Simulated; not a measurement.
# Cu3NbS4, r2SCAN +U: a self-consistent calculation at fixed positions

Program: an electronic-structure code (development build), plane waves with its own PAW datasets. The cell is a slab in vacuum. It was generated, and needn't be a real material.

## Input

Lengths are in Å, energies in eV and positions fractional. Keys for the starting density, mixing and convergence are left out.

```yaml
crystal:
  lattice:
    - [5.396503, 0.0, 0.0]
    - [0.216113, 5.623942, 0.0]
    - [0.0, 0.0, 21.17425018]
  atoms:
    - { symbol: Cu, position: [0.977608, 0.519865, 0.41467528], spin: 1.0 }
    - { symbol: Cu, position: [0.008937, 0.037777, 0.53274492], spin: 1.0 }
    - { symbol: Cu, position: [0.480492, 0.004277, 0.40956351], spin: 1.0 }
    - { symbol: Nb, position: [0.982033, 0.024695, 0.40143098], spin: 1.0 }
    - { symbol: S, position: [0.225389, 0.276361, 0.46260385] }
    - { symbol: S, position: [0.743573, 0.27537, 0.59856902] }
    - { symbol: S, position: [0.201798, 0.767339, 0.5979302] }
    - { symbol: S, position: [0.750577, 0.721714, 0.4594692] }
kpoints:
  mp_grid: { grid: [4, 3, 1], shift: [0.0, 0.5, 0.0] }
magnetization:
  spin_polarized: true
scf:
  occupations: { method: fermi_dirac }
hamiltonian:
  pseudopotentials: { kind: paw }
  xc: r2scan
  hubbard:
    projectors: all-electron-ortho-atomic
    sites:
      - { species: Cu, l: d, u_eff: 6.49 }
      - { species: Nb, l: d, u_eff: 0.86 }
efield:
  axis: 3
  dipole_correction: true
basis:
  ecutwfc: 500
```

## Result

- Free energy: -28071.1960 eV per cell, -3508.8995 eV per atom (its zero depends on the PAW datasets)
- Energy extrapolated to zero smearing: -28071.1597 eV per cell
- Valence electrons: 94
- k-points at the start of the run: 7
- Spin: collinear
- Total spin moment of the cell: about 0.0 μB

Electrons near each atom are the smooth valence density's integral over a sphere (radii in Å: Cu 1.40, Nb 1.40, S 1.32). The spheres may overlap, only waves up to 11 Å⁻¹ are summed, and the values aren't ionic charges. The spin moments are the program's own, from other spheres that don't overlap.

| Atom | Electrons | Spin moment, μB |
|---|---|---|
| Cu 1 | 19.21 | -0.01 |
| Cu 2 | 18.62 | -0.11 |
| Cu 3 | 18.51 | 0.05 |
| Nb 4 | 11.27 | 1.41 |
| S 5 | 5.51 | -0.05 |
| S 6 | 4.86 | -0.93 |
| S 7 | 4.88 | -0.86 |
| S 8 | 5.69 | -0.02 |

Long-wave Fourier components of the smooth valence density, as its integral over the cell times exp(-iG·r), in electrons:

| h k l | d, Å | Re | Im |
|---|---|---|---|
| 0 0 1 | 21.174 | -82.1 | -19.3 |
| 0 0 2 | 10.587 | 51.2 | 31.7 |
| 0 0 3 | 7.058 | -13.2 | -33.1 |
| 0 1 0 | 5.624 | 25.5 | -3.97 |
| 0 1 1 | 5.436 | -22.0 | 1.02 |
| 0 1 -1 | 5.436 | -23.7 | 6.56 |
| 1 0 0 | 5.393 | 29.3 | 0.75 |
| 0 0 4 | 5.294 | -18.8 | 23.3 |
| 1 0 1 | 5.226 | -25.9 | -1.80 |
| 1 0 -1 | 5.226 | -27.8 | 0.84 |
| 0 1 2 | 4.967 | 14.4 | -0.64 |
| 0 1 -2 | 4.967 | 17.9 | -6.08 |
| 1 0 2 | 4.805 | 19.0 | 0.88 |
| 1 0 -2 | 4.805 | 22.3 | -1.30 |

This state isn't known to be the ground state.
